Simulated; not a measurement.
# Pt2Al2Sn2, r2SCAN with spin-orbit coupling: a self-consistent calculation at fixed positions

Program: an electronic-structure code (development build), plane waves with its own PAW datasets. The cell is a known structure type with other elements put in, at an estimated volume. It was generated, and needn't be a real material.

## Input

Lengths are in Å, energies in eV and positions fractional. Keys for the starting density, mixing and convergence are left out.

```yaml
crystal:
  lattice:
    - [4.147341, 0.0, 0.0]
    - [0.0, 4.147341, 0.0]
    - [0.0, 0.0, 6.286708]
  atoms:
    - { symbol: Pt, position: [0.0, 0.0, 0.0] }
    - { symbol: Pt, position: [0.5, 0.5, 0.0] }
    - { symbol: Al, position: [0.5, 0.0, 0.727] }
    - { symbol: Al, position: [0.0, 0.5, 0.273] }
    - { symbol: Sn, position: [0.5, 0.0, 0.28] }
    - { symbol: Sn, position: [0.0, 0.5, 0.72] }
kpoints:
  mp_grid: { grid: [4, 4, 3], shift: [0.0, 0.0, 0.0] }
magnetization:
  noncollinear: true
  spin_orbit: true
scf:
  occupations: { method: fermi_dirac, width: 0.0637 }
hamiltonian:
  pseudopotentials: { kind: paw_fr }
  xc: r2scan
basis:
  ecutwfc: 500
```

## Result

- Free energy: -38162.8786 eV per cell, -6360.4798 eV per atom (its zero depends on the PAW datasets)
- Energy extrapolated to zero smearing: -38162.8586 eV per cell
- Valence electrons: 70
- k-points at the start of the run: 12
- Spin: spinor wavefunctions, with every site's spin moment under 0.01 μB

Electrons near each atom are the smooth valence density's integral over a sphere (radii in Å: Pt 1.40, Al 1.40, Sn 1.40). The spheres may overlap, only waves up to 11 Å⁻¹ are summed, and the values aren't ionic charges.

| Atom | Electrons |
|---|---|
| Pt 1 | 17.29 |
| Pt 2 | 17.29 |
| Al 3 | 2.15 |
| Al 4 | 2.15 |
| Sn 5 | 12.46 |
| Sn 6 | 12.46 |

Long-wave Fourier components of the smooth valence density, as its integral over the cell times exp(-iG·r), in electrons:

| h k l | d, Å | Re | Im |
|---|---|---|---|
| 0 0 1 | 6.287 | 26.7 | 0.00 |
| 0 1 1 | 3.462 | 0.00 | -16.3 |
| 0 1 -1 | 3.462 | 0.00 | 16.3 |
| 1 0 1 | 3.462 | 0.00 | 16.3 |
| 1 0 -1 | 3.462 | 0.00 | -16.3 |
| 0 0 2 | 3.143 | 5.91 | 0.00 |
| 1 1 0 | 2.933 | 4.56 | 0.00 |
| 1 -1 0 | 2.933 | 4.56 | 0.00 |
| 1 1 1 | 2.658 | 22.1 | 0.00 |
| 1 1 -1 | 2.658 | 22.1 | 0.00 |
| 1 -1 1 | 2.658 | 22.1 | 0.00 |
| 1 -1 -1 | 2.658 | 22.1 | 0.00 |
| 0 1 2 | 2.505 | 0.00 | 5.10 |
| 0 1 -2 | 2.505 | 0.00 | -5.10 |

This state isn't known to be the ground state.
